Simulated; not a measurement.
# FeO3Y, PBE +U with spin-orbit coupling: a self-consistent calculation at fixed positions

Program: an electronic-structure code (development build), plane waves with its own PAW datasets. The cell is a known structure type with other elements put in, at an estimated volume. It was generated, and needn't be a real material.

## Input

Lengths are in Å, energies in eV and positions fractional. Keys for the starting density, mixing and convergence are left out.

```yaml
crystal:
  lattice:
    - [4.0559062, 0.0, 0.0]
    - [0.0, 4.0559062, 0.0]
    - [0.0, 0.0, 4.0559062]
  atoms:
    - { symbol: Fe, position: [0.0, 0.0, 0.0] }
    - { symbol: O, position: [0.5, 0.0, 0.0] }
    - { symbol: O, position: [0.0, 0.5, 0.0] }
    - { symbol: O, position: [0.0, 0.0, 0.5] }
    - { symbol: "Y", position: [0.5, 0.5, 0.5] }
kpoints:
  mp_grid: { grid: [5, 5, 5], shift: [0.5, 0.5, 0.5] }
magnetization:
  noncollinear: true
  spin_orbit: true
scf:
  occupations: { method: fermi_dirac, width: 0.0266 }
hamiltonian:
  pseudopotentials: { kind: paw_fr }
  xc: pbe
  hubbard:
    projectors: all-electron-ortho-atomic
    sites: [{ species: Fe, l: d, u: 6.82, j: 0.58 }]
basis:
  ecutwfc: 420
```

## Result

- Free energy: -10029.6393 eV per cell, -2005.9279 eV per atom (its zero depends on the PAW datasets)
- Energy extrapolated to zero smearing: -10029.6364 eV per cell
- Valence electrons: 45
- k-points at the start of the run: 10
- Spin: spinor wavefunctions, with every site's spin moment under 0.01 μB

Electrons near each atom are the smooth valence density's integral over a sphere (radii in Å: Fe 1.40, O 0.95, Y 1.40). The spheres may overlap, only waves up to 11 Å⁻¹ are summed, and the values aren't ionic charges.

| Atom | Electrons |
|---|---|
| Fe 1 | 15.96 |
| O 2 | 5.58 |
| O 3 | 5.58 |
| O 4 | 5.58 |
| Y 5 | 8.44 |

Eigenvalues of the Hubbard occupation matrices (spin and orbital together):

- Fe 1 3d: 0.22 0.22 0.22 0.22 0.71 0.71 0.99 0.99 0.99 0.99

Long-wave Fourier components of the smooth valence density, as the integral over the cell of the density times exp(-iG·r), in electrons:

| h k l | d, Å | Re | Im |
|---|---|---|---|
| 0 0 1 | 4.056 | 11.4 | 0.00 |
| 0 1 0 | 4.056 | 11.4 | 0.00 |
| 1 0 0 | 4.056 | 11.4 | 0.00 |
| 0 1 1 | 2.868 | 11.5 | 0.00 |
| 0 1 -1 | 2.868 | 11.5 | 0.00 |
| 1 0 1 | 2.868 | 11.5 | 0.00 |
| 1 0 -1 | 2.868 | 11.5 | 0.00 |
| 1 1 0 | 2.868 | 11.5 | 0.00 |
| 1 -1 0 | 2.868 | 11.5 | 0.00 |
| 1 1 1 | 2.342 | -5.06 | 0.00 |
| 1 1 -1 | 2.342 | -5.06 | 0.00 |
| 1 -1 1 | 2.342 | -5.06 | 0.00 |
| 1 -1 -1 | 2.342 | -5.06 | 0.00 |
| 0 0 2 | 2.028 | 20.5 | 0.00 |

A later search on this cell and these settings reached a state 530 meV per atom lower, so the state above isn't the ground state.
